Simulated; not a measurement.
# Hg4W4, a composed functional: a self-consistent calculation at fixed positions

Program: an electronic-structure code (development build), plane waves with its own PAW datasets. The cell is a known structure type with other elements put in, at an estimated volume. It was generated, and needn't be a real material.

## Input

Lengths are in Å, energies in eV and positions fractional. Keys for the starting density, mixing and convergence are left out.

```yaml
crystal:
  lattice:
    - [7.225561, 0.0, 0.0]
    - [0.0, 6.032282, 0.0]
    - [0.0, 0.0, 3.848191]
  atoms:
    - { symbol: Hg, position: [0.1136, 0.25, 0.2456] }
    - { symbol: Hg, position: [0.3864, 0.75, 0.7456] }
    - { symbol: Hg, position: [0.6136, 0.25, 0.2544] }
    - { symbol: Hg, position: [0.8864, 0.75, 0.7544] }
    - { symbol: W, position: [0.3592, 0.25, 0.5955] }
    - { symbol: W, position: [0.1408, 0.75, 0.0955] }
    - { symbol: W, position: [0.8592, 0.25, 0.9045] }
    - { symbol: W, position: [0.6408, 0.75, 0.4045] }
kpoints:
  mp_grid: { grid: [2, 2, 3], shift: [0, 0, 0] }
magnetization:
  spin_polarized: false
scf:
  occupations: { method: fermi_dirac, width: 0.022 }
hamiltonian:
  pseudopotentials: { kind: paw }
  xc: { preset: r2scan0, exx: 0.108 }
basis:
  ecutwfc: 500
```

## Result

The hybrid ran on the mesh above. Its free energy and density were then corrected to a 3×3×5 mesh, by adding the change that an r2SCAN run showed between the two meshes.

- Free energy: -96859.3148 eV per cell, -12107.4144 eV per atom (its zero depends on the PAW datasets)
- Valence electrons: 136
- k-points at the start of the run: 8
- Spin: not polarised

Electrons near each atom are the smooth valence density's integral over a sphere (radii in Å: Hg 1.40, W 1.40). The spheres may overlap, only waves up to 11 Å⁻¹ are summed, and the values aren't ionic charges.

| Atom | Electrons |
|---|---|
| Hg 1 | 19.45 |
| Hg 2 | 19.45 |
| Hg 3 | 19.45 |
| Hg 4 | 19.45 |
| W 5 | 12.67 |
| W 6 | 12.67 |
| W 7 | 12.67 |
| W 8 | 12.67 |

Long-wave Fourier components of the smooth valence density, as its integral over the cell times exp(-iG·r), in electrons:

| h k l | d, Å | Re | Im |
|---|---|---|---|
| 2 0 0 | 3.613 | 1.34 | 0.00 |
| 1 0 1 | 3.397 | 18.5 | 0.00 |
| 1 0 -1 | 3.397 | 18.5 | 0.00 |
| 0 1 1 | 3.244 | -35.4 | 0.00 |
| 0 1 -1 | 3.244 | 35.4 | 0.00 |
| 2 1 0 | 3.099 | -21.3 | 0.00 |
| 2 -1 0 | 3.099 | 21.3 | 0.00 |
| 0 2 0 | 3.016 | -79.7 | 0.00 |
| 1 1 1 | 2.960 | 17.5 | 0.00 |
| 1 1 -1 | 2.960 | 17.5 | 0.00 |
| 1 -1 1 | 2.960 | -17.5 | 0.00 |
| 1 -1 -1 | 2.960 | -17.5 | 0.00 |
| 2 0 1 | 2.634 | -56.8 | 0.00 |
| 2 0 -1 | 2.634 | 56.8 | 0.00 |

This state isn't known to be the ground state.
